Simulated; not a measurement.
# O9Nd2Ba2Ni4, r2SCAN: a self-consistent calculation at fixed positions

Program: an electronic-structure code (development build), plane waves with its own PAW datasets. The cell is a crystal's, with a point defect. It was generated, and needn't be a real material.

## Input

Lengths are in Å, energies in eV and positions fractional. Keys for the starting density, mixing and convergence are left out.

```yaml
crystal:
  lattice:
    - [3.943719, 0.011936, 0.002979]
    - [0.023688, 7.869163, 0.04885]
    - [0.005666, 0.046812, 7.447035]
  atoms:
    - { symbol: O, position: [0.012215, 0.97994, 0.494992] }
    - { symbol: O, position: [0.486619, 0.022411, 0.226678] }
    - { symbol: O, position: [0.482278, 0.506115, 0.207625] }
    - { symbol: O, position: [0.472072, 0.037743, 0.825042] }
    - { symbol: O, position: [0.482588, 0.513657, 0.810197] }
    - { symbol: O, position: [0.015052, 0.248098, 0.183436] }
    - { symbol: O, position: [0.965241, 0.747634, 0.197562] }
    - { symbol: O, position: [0.026092, 0.235738, 0.810618] }
    - { symbol: O, position: [0.979199, 0.742294, 0.812567] }
    - { symbol: Nd, position: [0.498772, 0.257089, 0.990392], spin: 3.0 }
    - { symbol: Nd, position: [0.505992, 0.767644, 0.007464], spin: 3.0 }
    - { symbol: Ba, position: [0.466148, 0.236907, 0.497017] }
    - { symbol: Ba, position: [0.447045, 0.770942, 0.501465] }
    - { symbol: Ni, position: [0.973086, 0.006085, 0.244503], spin: 2.0 }
    - { symbol: Ni, position: [0.062686, 0.503528, 0.241249], spin: 2.0 }
    - { symbol: Ni, position: [0.966721, 0.013559, 0.74211], spin: 2.0 }
    - { symbol: Ni, position: [0.975703, 0.503567, 0.764945], spin: 2.0 }
kpoints:
  mp_grid: { grid: [5, 3, 3], shift: [0.0, 0.0, 0.5] }
magnetization:
  spin_polarized: true
scf:
  occupations: { method: fermi_dirac }
hamiltonian:
  pseudopotentials: { kind: paw }
  xc: r2scan
basis:
  ecutwfc: 500
```

## Result

- Free energy: -55130.1418 eV per cell, -3242.9495 eV per atom (its zero depends on the PAW datasets)
- Energy extrapolated to zero smearing: -55130.0805 eV per cell
- Valence electrons: 174
- k-points at the start of the run: 23
- Spin: collinear
- Total spin moment of the cell: about 1.7 μB

Electrons near each atom are the smooth valence density's integral over a sphere (radii in Å: O 0.95, Nd 1.40, Ba 1.40, Ni 1.38). The spheres may overlap, only waves up to 11 Å⁻¹ are summed, and the values aren't ionic charges. The spin moments are the program's own, from other spheres that don't overlap.

| Atom | Electrons | Spin moment, μB |
|---|---|---|
| O 1 | 5.80 | -0.14 |
| O 2 | 5.73 | -0.06 |
| O 3 | 5.77 | 0.00 |
| O 4 | 5.76 | -0.13 |
| O 5 | 5.68 | 0.01 |
| O 6 | 5.69 | -0.06 |
| O 7 | 5.70 | -0.05 |
| O 8 | 5.74 | -0.09 |
| O 9 | 5.69 | -0.05 |
| Nd 10 | 11.67 | 2.72 |
| Nd 11 | 11.50 | 2.88 |
| Ba 12 | 7.40 | 0.01 |
| Ba 13 | 7.43 | 0.00 |
| Ni 14 | 18.10 | -1.37 |
| Ni 15 | 18.25 | -0.32 |
| Ni 16 | 18.07 | -1.46 |
| Ni 17 | 17.76 | -0.39 |

Long-wave Fourier components of the smooth valence density, as its integral over the cell times exp(-iG·r), in electrons:

| h k l | d, Å | Re | Im |
|---|---|---|---|
| 0 1 0 | 7.869 | 8.26 | -2.15 |
| 0 0 1 | 7.447 | 20.0 | -0.98 |
| 0 1 1 | 5.443 | -7.15 | -2.05 |
| 0 1 -1 | 5.375 | -11.2 | -1.07 |
| 1 0 0 | 3.944 | 35.9 | -2.80 |
| 0 2 0 | 3.934 | 36.8 | -7.33 |
| 0 0 2 | 3.723 | -57.9 | 3.07 |
| 1 1 0 | 3.534 | 1.72 | 8.78 |
| 1 -1 0 | 3.517 | 6.86 | 6.94 |
| 0 2 1 | 3.497 | -7.78 | -2.78 |
| 1 0 1 | 3.487 | -16.3 | 3.45 |
| 1 0 -1 | 3.483 | -1.84 | 0.80 |
| 0 2 -1 | 3.461 | -14.7 | -0.19 |
| 0 1 2 | 3.382 | 7.68 | 0.53 |

This state isn't known to be the ground state. An open f shell has many self-consistent states, and a run often ends in a higher one.
